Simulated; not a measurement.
# PbCoYb3, PBE: a self-consistent calculation at fixed positions

Program: an electronic-structure code (development build), plane waves with its own PAW datasets. The cell is a known structure type with other elements put in, at an estimated volume. It was generated, and needn't be a real material.

## Input

Lengths are in Å, energies in eV and positions fractional. Keys for the starting density, mixing and convergence are left out.

```yaml
crystal:
  lattice:
    - [4.838361, 0.0, 0.0]
    - [0.0, 4.838361, 0.0]
    - [0.0, 0.0, 4.838361]
  atoms:
    - { symbol: Pb, position: [0.0, 0.0, 0.0] }
    - { symbol: Co, position: [0.5, 0.5, 0.5] }
    - { symbol: Yb, position: [0.0, 0.5, 0.5] }
    - { symbol: Yb, position: [0.5, 0.0, 0.5] }
    - { symbol: Yb, position: [0.5, 0.5, 0.0] }
kpoints:
  mp_grid: { grid: [4, 4, 4], shift: [0.5, 0.5, 0.5] }
magnetization:
  spin_polarized: false
scf:
  occupations: { method: fermi_dirac }
  lower_state_search: "off"
hamiltonian:
  pseudopotentials: { kind: paw }
  xc: pbe
basis:
  ecutwfc: 420
```

## Result

- Free energy: -58417.4542 eV per cell, -11683.4908 eV per atom (its zero depends on the PAW datasets)
- Energy extrapolated to zero smearing: -58417.2658 eV per cell
- Valence electrons: 103
- k-points at the start of the run: 4
- Spin: not polarised

Electrons near each atom are the smooth valence density's integral over a sphere (radii in Å: Pb 1.40, Co 1.39, Yb 1.40). The spheres may overlap, only waves up to 11 Å⁻¹ are summed, and the values aren't ionic charges.

| Atom | Electrons |
|---|---|
| Pb 1 | 12.13 |
| Co 2 | 17.44 |
| Yb 3 | 22.30 |
| Yb 4 | 22.30 |
| Yb 5 | 22.30 |

Long-wave Fourier components of the smooth valence density, as its integral over the cell times exp(-iG·r), in electrons:

| h k l | d, Å | Re | Im |
|---|---|---|---|
| 0 0 1 | 4.838 | -24.6 | 0.00 |
| 0 1 0 | 4.838 | -24.6 | 0.00 |
| 1 0 0 | 4.838 | -24.6 | 0.00 |
| 0 1 1 | 3.421 | 4.48 | 0.00 |
| 0 1 -1 | 3.421 | 4.48 | 0.00 |
| 1 0 1 | 3.421 | 4.48 | 0.00 |
| 1 0 -1 | 3.421 | 4.48 | 0.00 |
| 1 1 0 | 3.421 | 4.48 | 0.00 |
| 1 -1 0 | 3.421 | 4.48 | 0.00 |
| 1 1 1 | 2.793 | 41.8 | 0.00 |
| 1 1 -1 | 2.793 | 41.8 | 0.00 |
| 1 -1 1 | 2.793 | 41.8 | 0.00 |
| 1 -1 -1 | 2.793 | 41.8 | 0.00 |
| 0 0 2 | 2.419 | 59.3 | 0.00 |

This state isn't known to be the ground state.
